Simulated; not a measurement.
# CuO, PBE: a self-consistent calculation at fixed positions

Program: an electronic-structure code (development build), plane waves with its own PAW datasets. The cell is a known structure type with other elements put in, at an estimated volume. It was generated, and needn't be a real material.

## Input

Lengths are in Å, energies in eV and positions fractional. Keys for the starting density, mixing and convergence are left out.

```yaml
crystal:
  lattice:
    - [0.0, 2.086873, 2.086873]
    - [2.086873, 0.0, 2.086873]
    - [2.086873, 2.086873, 0.0]
  atoms:
    - { symbol: Cu, position: [0.0, 0.0, 0.0] }
    - { symbol: O, position: [0.5, 0.5, 0.5] }
kpoints:
  mp_grid: { grid: [7, 7, 7], shift: [0.0, 0.0, 0.0] }
magnetization:
  spin_polarized: false
scf:
  occupations: { method: cold, width: 0.0102 }
  lower_state_search: "off"
hamiltonian:
  pseudopotentials: { kind: paw }
  xc: pbe
basis:
  ecutwfc: 420
```

## Result

- Free energy: -7190.8584 eV per cell, -3595.4292 eV per atom (its zero depends on the PAW datasets)
- Energy extrapolated to zero smearing: -7190.8583 eV per cell
- Valence electrons: 25
- k-points at the start of the run: 20
- Spin: not polarised

Electrons near each atom are the smooth valence density's integral over a sphere (radii in Å: Cu 1.40, O 0.95). The spheres may overlap, only waves up to 11 Å⁻¹ are summed, and the values aren't ionic charges.

| Atom | Electrons |
|---|---|
| Cu 1 | 18.85 |
| O 2 | 5.65 |

Long-wave Fourier components of the smooth valence density, as its integral over the cell times exp(-iG·r), in electrons:

| h k l | d, Å | Re | Im |
|---|---|---|---|
| 0 0 1 | 2.410 | 9.22 | 0.00 |
| 0 1 0 | 2.410 | 9.22 | 0.00 |
| 1 0 0 | 2.410 | 9.22 | 0.00 |
| 1 1 1 | 2.410 | 9.22 | 0.00 |
| 0 1 1 | 2.087 | 14.9 | 0.00 |
| 1 0 1 | 2.087 | 14.9 | 0.00 |
| 1 1 0 | 2.087 | 14.9 | 0.00 |
| 0 1 -1 | 1.476 | 10.2 | 0.00 |
| 1 0 -1 | 1.476 | 10.2 | 0.00 |
| 1 1 2 | 1.476 | 10.2 | 0.00 |
| 1 2 1 | 1.476 | 10.2 | 0.00 |
| 1 -1 0 | 1.476 | 10.2 | 0.00 |
| 2 1 1 | 1.476 | 10.2 | 0.00 |
| 0 1 2 | 1.258 | 5.66 | 0.00 |

This state isn't known to be the ground state.
